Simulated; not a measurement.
# W2Br4, r2SCAN: a self-consistent calculation at fixed positions

Program: an electronic-structure code (development build), plane waves with its own PAW datasets. The cell is a known structure type with other elements put in, at an estimated volume. It was generated, and needn't be a real material.

## Input

Lengths are in Å, energies in eV and positions fractional. Keys for the starting density, mixing and convergence are left out.

```yaml
crystal:
  lattice:
    - [6.54441181, 0.0, 0.0]
    - [0.0, 6.54441181, 0.0]
    - [0.0, 0.0, 3.73004493]
  atoms:
    - { symbol: W, position: [0.0, 0.0, 0.0] }
    - { symbol: W, position: [0.5, 0.5, 0.5] }
    - { symbol: Br, position: [0.3, 0.3, 0.0] }
    - { symbol: Br, position: [0.2, 0.8, 0.5] }
    - { symbol: Br, position: [0.7, 0.7, 0.0] }
    - { symbol: Br, position: [0.8, 0.2, 0.5] }
kpoints:
  mp_grid: { grid: [3, 3, 5], shift: [0.5, 0.5, 0.5] }
magnetization:
  spin_polarized: false
scf:
  occupations: { method: methfessel_paxton, width: 0.2249 }
  lower_state_search: "off"
hamiltonian:
  pseudopotentials: { kind: paw }
  xc: r2scan
basis:
  ecutwfc: 500
```

## Result

- Free energy: -31962.6800 eV per cell, -5327.1133 eV per atom (its zero depends on the PAW datasets)
- Energy extrapolated to zero smearing: -31962.6801 eV per cell
- Valence electrons: 56
- k-points at the start of the run: 9
- Spin: not polarised

Electrons near each atom are the smooth valence density's integral over a sphere (radii in Å: W 1.40, Br 1.40). The spheres may overlap, only waves up to 11 Å⁻¹ are summed, and the values aren't ionic charges.

| Atom | Electrons |
|---|---|
| W 1 | 12.18 |
| W 2 | 12.18 |
| Br 3 | 6.19 |
| Br 4 | 6.19 |
| Br 5 | 6.19 |
| Br 6 | 6.19 |

Long-wave Fourier components of the smooth valence density, as its integral over the cell times exp(-iG·r), in electrons:

| h k l | d, Å | Re | Im |
|---|---|---|---|
| 1 1 0 | 4.628 | 22.5 | 0.00 |
| 1 -1 0 | 4.628 | 22.5 | 0.00 |
| 0 2 0 | 3.272 | 5.62 | 0.00 |
| 2 0 0 | 3.272 | 5.62 | 0.00 |
| 0 1 1 | 3.241 | 11.8 | 0.00 |
| 0 1 -1 | 3.241 | 11.8 | 0.00 |
| 1 0 1 | 3.241 | 11.8 | 0.00 |
| 1 0 -1 | 3.241 | 11.8 | 0.00 |
| 1 2 0 | 2.927 | 5.98 | 0.00 |
| 1 -2 0 | 2.927 | -5.98 | 0.00 |
| 2 1 0 | 2.927 | 5.98 | 0.00 |
| 2 -1 0 | 2.927 | -5.98 | 0.00 |
| 1 1 1 | 2.904 | -9.54 | 0.00 |
| 1 1 -1 | 2.904 | -9.54 | 0.00 |

This state isn't known to be the ground state.
